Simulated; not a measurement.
# P2BLi4, a composed functional: a self-consistent calculation at fixed positions

Program: an electronic-structure code (development build), plane waves with its own PAW datasets. The cell is a known structure type with other elements put in, at an estimated volume. It was generated, and needn't be a real material.

## Input

Lengths are in Å, energies in eV and positions fractional. Keys for the starting density, mixing and convergence are left out.

```yaml
crystal:
  lattice:
    - [4.410092, 0.0, 0.0]
    - [-2.205046, 3.819258, 0.0]
    - [-2.205046, 1.273086, 6.03783]
  atoms:
    - { symbol: P, position: [0.40695, 0.59305, 0.22085] }
    - { symbol: P, position: [0.26645, 0.73355, 0.79935] }
    - { symbol: B, position: [0.1244, 0.8756, 0.3732] }
    - { symbol: Li, position: [0.836, 0.164, 0.508] }
    - { symbol: Li, position: [0.7006, 0.2994, 0.1018] }
    - { symbol: Li, position: [0.9967, 0.0033, 0.9901] }
    - { symbol: Li, position: [0.541, 0.459, 0.623] }
kpoints:
  mp_grid: { grid: [5, 5, 3], shift: [0.0, 0.0, 0.5] }
magnetization:
  spin_polarized: false
scf:
  occupations: { method: fermi_dirac }
  lower_state_search: "off"
hamiltonian:
  pseudopotentials: { kind: paw }
  xc: { exchange: b88, correlation: pbe }
total_charge: -1
basis:
  ecutwfc: 420
```

## Result

- Free energy: -2488.4057 eV per cell, -355.4865 eV per atom (its zero depends on the PAW datasets)
- Energy extrapolated to zero smearing: -2488.3776 eV per cell
- Valence electrons: 26
- k-points at the start of the run: 24
- Spin: not polarised

Electrons near each atom are the smooth valence density's integral over a sphere (radii in Å: P 1.39, B 1.15, Li 1.40). The spheres may overlap, only waves up to 11 Å⁻¹ are summed, and the values aren't ionic charges.

| Atom | Electrons |
|---|---|
| P 1 | 4.46 |
| P 2 | 4.43 |
| B 3 | 2.33 |
| Li 4 | 2.69 |
| Li 5 | 2.82 |
| Li 6 | 2.85 |
| Li 7 | 2.86 |

Long-wave Fourier components of the smooth valence density, as its integral over the cell times exp(-iG·r), in electrons:

| h k l | d, Å | Re | Im |
|---|---|---|---|
| 0 0 1 | 6.038 | 0.36 | -1.45 |
| 1 0 0 | 3.737 | -0.68 | -1.09 |
| 1 -1 -1 | 3.737 | -0.68 | 1.10 |
| 0 1 0 | 3.737 | -0.68 | 1.09 |
| 1 0 -1 | 3.519 | -0.20 | -0.69 |
| 1 -1 0 | 3.519 | -0.20 | 0.69 |
| 0 1 1 | 3.519 | -0.20 | 0.69 |
| 0 0 2 | 3.019 | 0.86 | -1.80 |
| 1 0 1 | 2.920 | 1.53 | -0.72 |
| 1 -1 -2 | 2.920 | 1.52 | 0.72 |
| 0 1 -1 | 2.920 | 1.53 | 0.72 |
| 0 1 2 | 2.628 | 0.07 | -0.41 |
| 1 0 -2 | 2.628 | 0.07 | 0.41 |
| 1 -1 1 | 2.628 | 0.08 | -0.40 |

This state isn't known to be the ground state.
